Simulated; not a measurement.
# Tl4S4Br4, PBEsol: a self-consistent calculation at fixed positions

Program: an electronic-structure code (development build), plane waves with its own PAW datasets. The cell is a known structure type with other elements put in, at an estimated volume. It was generated, and needn't be a real material.

## Input

Lengths are in Å, energies in eV and positions fractional. Keys for the starting density, mixing and convergence are left out.

```yaml
crystal:
  lattice:
    - [8.033762, 0.0, 0.0]
    - [0.0, 9.716645, 0.0]
    - [0.0, 0.0, 4.016881]
  atoms:
    - { symbol: Tl, position: [0.138, 0.135, 0.25] }
    - { symbol: Tl, position: [0.862, 0.865, 0.75] }
    - { symbol: Tl, position: [0.638, 0.365, 0.25] }
    - { symbol: Tl, position: [0.362, 0.635, 0.75] }
    - { symbol: S, position: [0.8, 0.04, 0.25] }
    - { symbol: S, position: [0.2, 0.96, 0.75] }
    - { symbol: S, position: [0.3, 0.46, 0.25] }
    - { symbol: S, position: [0.7, 0.54, 0.75] }
    - { symbol: Br, position: [0.48, 0.82, 0.25] }
    - { symbol: Br, position: [0.52, 0.18, 0.75] }
    - { symbol: Br, position: [0.98, 0.68, 0.25] }
    - { symbol: Br, position: [0.02, 0.32, 0.75] }
kpoints:
  mp_grid: { grid: [3, 2, 5], shift: [0.0, 0.5, 0.0] }
magnetization:
  spin_polarized: false
scf:
  occupations: { method: methfessel_paxton, width: 0.0811 }
  lower_state_search: "off"
hamiltonian:
  pseudopotentials: { kind: paw }
  xc: pbesol
basis:
  ecutwfc: 420
```

## Result

- Free energy: -59668.8936 eV per cell, -4972.4078 eV per atom (its zero depends on the PAW datasets)
- Energy extrapolated to zero smearing: -59668.8934 eV per cell
- Valence electrons: 104
- k-points at the start of the run: 6
- Spin: not polarised

Electrons near each atom are the smooth valence density's integral over a sphere (radii in Å: Tl 1.40, S 1.32, Br 1.40). The spheres may overlap, only waves up to 11 Å⁻¹ are summed, and the values aren't ionic charges.

| Atom | Electrons |
|---|---|
| Tl 1 | 11.15 |
| Tl 2 | 11.15 |
| Tl 3 | 11.15 |
| Tl 4 | 11.15 |
| S 5 | 5.10 |
| S 6 | 5.10 |
| S 7 | 5.10 |
| S 8 | 5.10 |
| Br 9 | 5.98 |
| Br 10 | 5.98 |
| Br 11 | 5.98 |
| Br 12 | 5.98 |

Long-wave Fourier components of the smooth valence density, as its integral over the cell times exp(-iG·r), in electrons:

| h k l | d, Å | Re | Im |
|---|---|---|---|
| 1 1 0 | 6.191 | 14.9 | 0.00 |
| 1 -1 0 | 6.191 | 14.9 | 0.00 |
| 0 2 0 | 4.858 | -2.11 | 0.00 |
| 1 2 0 | 4.157 | -18.3 | 0.00 |
| 1 -2 0 | 4.157 | 18.3 | 0.00 |
| 2 0 0 | 4.017 | -1.33 | 0.00 |
| 0 1 1 | 3.712 | -14.1 | 0.00 |
| 0 1 -1 | 3.712 | 14.1 | 0.00 |
| 2 1 0 | 3.712 | -26.1 | 0.00 |
| 2 -1 0 | 3.712 | 26.1 | 0.00 |
| 1 1 1 | 3.370 | -4.72 | 0.00 |
| 1 1 -1 | 3.370 | 4.72 | 0.00 |
| 1 -1 1 | 3.370 | -4.72 | 0.00 |
| 1 -1 -1 | 3.370 | 4.72 | 0.00 |

This state isn't known to be the ground state.
